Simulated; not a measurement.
# Ho2, PBE: a self-consistent calculation at fixed positions

Program: an electronic-structure code (development build), plane waves with its own PAW datasets. The cell is a known structure type with other elements put in, then strained and with its atoms displaced. It was generated, and needn't be a real material.

## Input

Lengths are in Å, energies in eV and positions fractional. Keys for the starting density, mixing and convergence are left out.

```yaml
crystal:
  lattice:
    - [1.841919, 3.178331, -0.010128]
    - [-1.846946, 3.181233, -0.082822]
    - [0.114312, -0.084388, 5.781526]
  atoms:
    - { symbol: Ho, position: [0.309393, 0.301614, 0.235728] }
    - { symbol: Ho, position: [0.654329, 0.689028, 0.727351] }
kpoints:
  mp_grid: { grid: [6, 6, 3], shift: [0.0, 0.0, 0.0] }
magnetization:
  spin_polarized: false
scf:
  occupations: { method: fermi_dirac }
  lower_state_search: "off"
hamiltonian:
  pseudopotentials: { kind: paw }
  xc: pbe
basis:
  ecutwfc: 420
```

## Result

- Free energy: -22634.1121 eV per cell, -11317.0560 eV per atom (its zero depends on the PAW datasets)
- Energy extrapolated to zero smearing: -22633.4325 eV per cell
- Valence electrons: 42
- k-points at the start of the run: 56
- Spin: not polarised

Electrons near each atom are the smooth valence density's integral over a sphere (radii in Å: Ho 1.40). The spheres may overlap, only waves up to 11 Å⁻¹ are summed, and the values aren't ionic charges.

| Atom | Electrons |
|---|---|
| Ho 1 | 18.94 |
| Ho 2 | 18.94 |

Long-wave Fourier components of the smooth valence density, as its integral over the cell times exp(-iG·r), in electrons:

| h k l | d, Å | Re | Im |
|---|---|---|---|
| 0 0 1 | 5.776 | -0.96 | -0.11 |
| 0 1 0 | 3.190 | -9.73 | -0.29 |
| 1 0 0 | 3.188 | -13.1 | -1.50 |
| 1 1 0 | 3.179 | -18.5 | -2.68 |
| 0 0 2 | 2.888 | -25.7 | -6.06 |
| 0 1 -1 | 2.852 | 24.7 | -2.15 |
| 1 1 -1 | 2.820 | -18.9 | -0.52 |
| 1 0 1 | 2.815 | -22.0 | -5.16 |
| 1 0 -1 | 2.769 | 23.0 | -0.05 |
| 1 1 1 | 2.751 | 18.8 | 5.00 |
| 0 1 1 | 2.737 | -23.4 | -3.43 |
| 0 1 -2 | 2.195 | 6.15 | -1.26 |
| 1 1 -2 | 2.169 | 14.7 | -1.30 |
| 1 0 2 | 2.162 | 10.0 | 3.62 |

This state isn't known to be the ground state.
